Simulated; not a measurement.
# HfH4, r2SCAN: a self-consistent calculation at fixed positions

Program: an electronic-structure code (development build), plane waves with its own PAW datasets. The system is an isolated atom, molecule or cluster in a periodic box.

## Input

Lengths are in Å, energies in eV and positions fractional. Keys for the starting density, mixing and convergence are left out.

```yaml
crystal:
  lattice:
    - [14.85748, 0.0, 0.0]
    - [0.0, 14.749216, 0.0]
    - [0.0, 0.0, 14.432953]
  atoms:
    - { symbol: Hf, position: [0.507345437, 0.477985321, 0.505459999] }
    - { symbol: H, position: [0.517999067, 0.402356724, 0.411173392] }
    - { symbol: H, position: [0.399424826, 0.478136428, 0.559304988] }
    - { symbol: H, position: [0.526922379, 0.597643276, 0.44855528] }
    - { symbol: H, position: [0.600575174, 0.457854818, 0.588826608] }
kpoints:
  mp_grid: { grid: [1, 1, 1], shift: [0.0, 0.0, 0.0] }
magnetization:
  spin_polarized: false
scf:
  occupations: { method: fermi_dirac }
  lower_state_search: "off"
hamiltonian:
  pseudopotentials: { kind: paw }
  xc: r2scan
basis:
  ecutwfc: 500
```

## Result

- Free energy: -15793.9623 eV per cell, -3158.7925 eV per atom (its zero depends on the PAW datasets)
- Energy extrapolated to zero smearing: -15793.9623 eV per cell
- Valence electrons: 30
- k-points at the start of the run: 1
- Spin: not polarised

Electrons near each atom are the smooth valence density's integral over a sphere (radii in Å: Hf 1.40, H 0.66). The spheres may overlap, only waves up to 11 Å⁻¹ are summed, and the values aren't ionic charges.

| Atom | Electrons |
|---|---|
| Hf 1 | 23.91 |
| H 2 | 0.73 |
| H 3 | 0.72 |
| H 4 | 0.65 |
| H 5 | 0.69 |

Long-wave Fourier components of the smooth valence density, as its integral over the cell times exp(-iG·r), in electrons:

| h k l | d, Å | Re | Im |
|---|---|---|---|
| 1 0 0 | 14.857 | -28.9 | 1.49 |
| 0 1 0 | 14.749 | -28.7 | -3.85 |
| 0 0 1 | 14.433 | -28.9 | 0.90 |
| 1 1 0 | 10.467 | 27.9 | 2.33 |
| 1 -1 0 | 10.467 | 27.5 | -5.06 |
| 1 0 1 | 10.352 | 27.9 | -2.03 |
| 1 0 -1 | 10.352 | 27.9 | -0.70 |
| 0 1 1 | 10.316 | 27.9 | 2.61 |
| 0 1 -1 | 10.316 | 27.5 | 4.69 |
| 1 1 1 | 8.473 | -27.1 | -1.36 |
| 1 1 -1 | 8.473 | -26.8 | -3.13 |
| 1 -1 1 | 8.473 | -26.4 | 5.52 |
| 1 -1 -1 | 8.473 | -26.8 | 4.01 |
| 2 0 0 | 7.429 | 26.1 | -2.82 |

This state isn't known to be the ground state.
